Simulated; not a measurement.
# LuB2Co3, BLYP: a self-consistent calculation at fixed positions

Program: an electronic-structure code (development build), plane waves with its own PAW datasets. The cell is a known structure type with other elements put in, then strained and with its atoms displaced. It was generated, and needn't be a real material.

## Input

Lengths are in Å, energies in eV and positions fractional. Keys for the starting density, mixing and convergence are left out.

```yaml
crystal:
  lattice:
    - [4.974686, 0.009646, 0.060787]
    - [-2.478989, 4.285028, -0.072263]
    - [0.037455, -0.029789, 3.009136]
  atoms:
    - { symbol: Lu, position: [0.003894, 0.008402, 0.022877] }
    - { symbol: B, position: [0.335651, 0.632643, 0.961774] }
    - { symbol: B, position: [0.67237, 0.308908, 0.923793] }
    - { symbol: Co, position: [0.541381, 0.055772, 0.452469] }
    - { symbol: Co, position: [0.465227, 0.532487, 0.4547] }
    - { symbol: Co, position: [0.009418, 0.508234, 0.486461] }
kpoints:
  mp_grid: { grid: [4, 4, 6], shift: [0.0, 0.0, 0.5] }
magnetization:
  spin_polarized: false
scf:
  occupations: { method: fermi_dirac, width: 0.0384 }
  lower_state_search: "off"
hamiltonian:
  pseudopotentials: { kind: paw }
  xc: blyp
basis:
  ecutwfc: 420
```

## Result

- Free energy: -30472.2688 eV per cell, -5078.7115 eV per atom (its zero depends on the PAW datasets)
- Energy extrapolated to zero smearing: -30472.2552 eV per cell
- Valence electrons: 82
- k-points at the start of the run: 48
- Spin: not polarised

Electrons near each atom are the smooth valence density's integral over a sphere (radii in Å: Lu 1.40, B 1.15, Co 1.39). The spheres may overlap, only waves up to 11 Å⁻¹ are summed, and the values aren't ionic charges.

| Atom | Electrons |
|---|---|
| Lu 1 | 23.11 |
| B 2 | 3.50 |
| B 3 | 3.36 |
| Co 4 | 17.62 |
| Co 5 | 17.76 |
| Co 6 | 17.56 |

Long-wave Fourier components of the smooth valence density, as its integral over the cell times exp(-iG·r), in electrons:

| h k l | d, Å | Re | Im |
|---|---|---|---|
| 1 0 0 | 4.311 | 4.57 | -0.72 |
| 1 -1 0 | 4.295 | 2.60 | 5.81 |
| 0 1 0 | 4.289 | 3.05 | -2.81 |
| 0 0 1 | 3.008 | -17.2 | -9.83 |
| 1 -1 1 | 2.501 | 27.7 | -4.12 |
| 2 -1 0 | 2.487 | 7.85 | -8.46 |
| 0 1 -1 | 2.486 | 26.1 | 1.64 |
| 1 1 0 | 2.483 | 7.83 | 7.17 |
| 1 0 1 | 2.480 | 23.7 | 2.66 |
| 1 -2 0 | 2.474 | 8.76 | -10.7 |
| 1 0 -1 | 2.454 | 23.9 | -3.02 |
| 0 1 1 | 2.440 | 25.2 | -1.49 |
| 1 -1 -1 | 2.428 | 24.7 | -1.68 |
| 2 0 0 | 2.155 | 40.8 | -2.55 |

This state isn't known to be the ground state.
